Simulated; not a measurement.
# Si3BNi4, PBE: a self-consistent calculation at fixed positions

Program: an electronic-structure code (development build), plane waves with its own PAW datasets. The cell is a crystal's, with a point defect. It was generated, and needn't be a real material.

## Input

Lengths are in Å, energies in eV and positions fractional. Keys for the starting density, mixing and convergence are left out.

```yaml
crystal:
  lattice:
    - [4.447341, -0.018563, -0.070168]
    - [-0.018563, 4.541141, -0.035649]
    - [-0.070168, -0.035649, 4.431362]
  atoms:
    - { symbol: Si, position: [0.835286, 0.877752, 0.868322] }
    - { symbol: Si, position: [0.669868, 0.17147, 0.283775] }
    - { symbol: Si, position: [0.348731, 0.676992, 0.144602] }
    - { symbol: B, position: [0.135169, 0.365434, 0.667102] }
    - { symbol: Ni, position: [0.122512, 0.172825, 0.17102] }
    - { symbol: Ni, position: [0.370482, 0.844776, 0.649104] }
    - { symbol: Ni, position: [0.61832, 0.317471, 0.907532] }
    - { symbol: Ni, position: [0.845207, 0.607028, 0.412902] }
kpoints:
  mp_grid: { grid: [4, 4, 4], shift: [0.0, 0.0, 0.0] }
magnetization:
  spin_polarized: false
scf:
  occupations: { method: gaussian, width: 0.0103 }
  lower_state_search: "off"
hamiltonian:
  pseudopotentials: { kind: paw }
  xc: pbe
basis:
  ecutwfc: 420
```

## Result

- Free energy: -25421.4406 eV per cell, -3177.6801 eV per atom (its zero depends on the PAW datasets)
- Energy extrapolated to zero smearing: -25421.4405 eV per cell
- Valence electrons: 87
- k-points at the start of the run: 36
- Spin: not polarised

Electrons near each atom are the smooth valence density's integral over a sphere (radii in Å: Si 1.40, B 1.15, Ni 1.38). The spheres may overlap, only waves up to 11 Å⁻¹ are summed, and the values aren't ionic charges.

| Atom | Electrons |
|---|---|
| Si 1 | 3.90 |
| Si 2 | 5.03 |
| Si 3 | 3.74 |
| B 4 | 2.48 |
| Ni 5 | 18.28 |
| Ni 6 | 18.03 |
| Ni 7 | 18.51 |
| Ni 8 | 18.21 |

Long-wave Fourier components of the smooth valence density, as its integral over the cell times exp(-iG·r), in electrons:

| h k l | d, Å | Re | Im |
|---|---|---|---|
| 0 1 0 | 4.541 | -2.30 | -5.43 |
| 1 0 0 | 4.446 | -2.11 | 1.82 |
| 0 0 1 | 4.429 | -0.71 | -1.24 |
| 0 1 -1 | 3.196 | 12.4 | -31.8 |
| 1 -1 0 | 3.190 | -4.40 | -17.8 |
| 1 0 -1 | 3.189 | -6.19 | 23.8 |
| 1 1 0 | 3.163 | -1.16 | -23.7 |
| 0 1 1 | 3.145 | -4.97 | -26.0 |
| 1 0 1 | 3.089 | -4.30 | -23.8 |
| 1 1 -1 | 2.616 | 23.0 | -6.86 |
| 1 -1 -1 | 2.603 | 7.97 | 23.2 |
| 1 -1 1 | 2.575 | 10.4 | -20.4 |
| 1 1 1 | 2.534 | 11.8 | 25.0 |
| 0 2 0 | 2.270 | -16.3 | -0.91 |

This state isn't known to be the ground state.
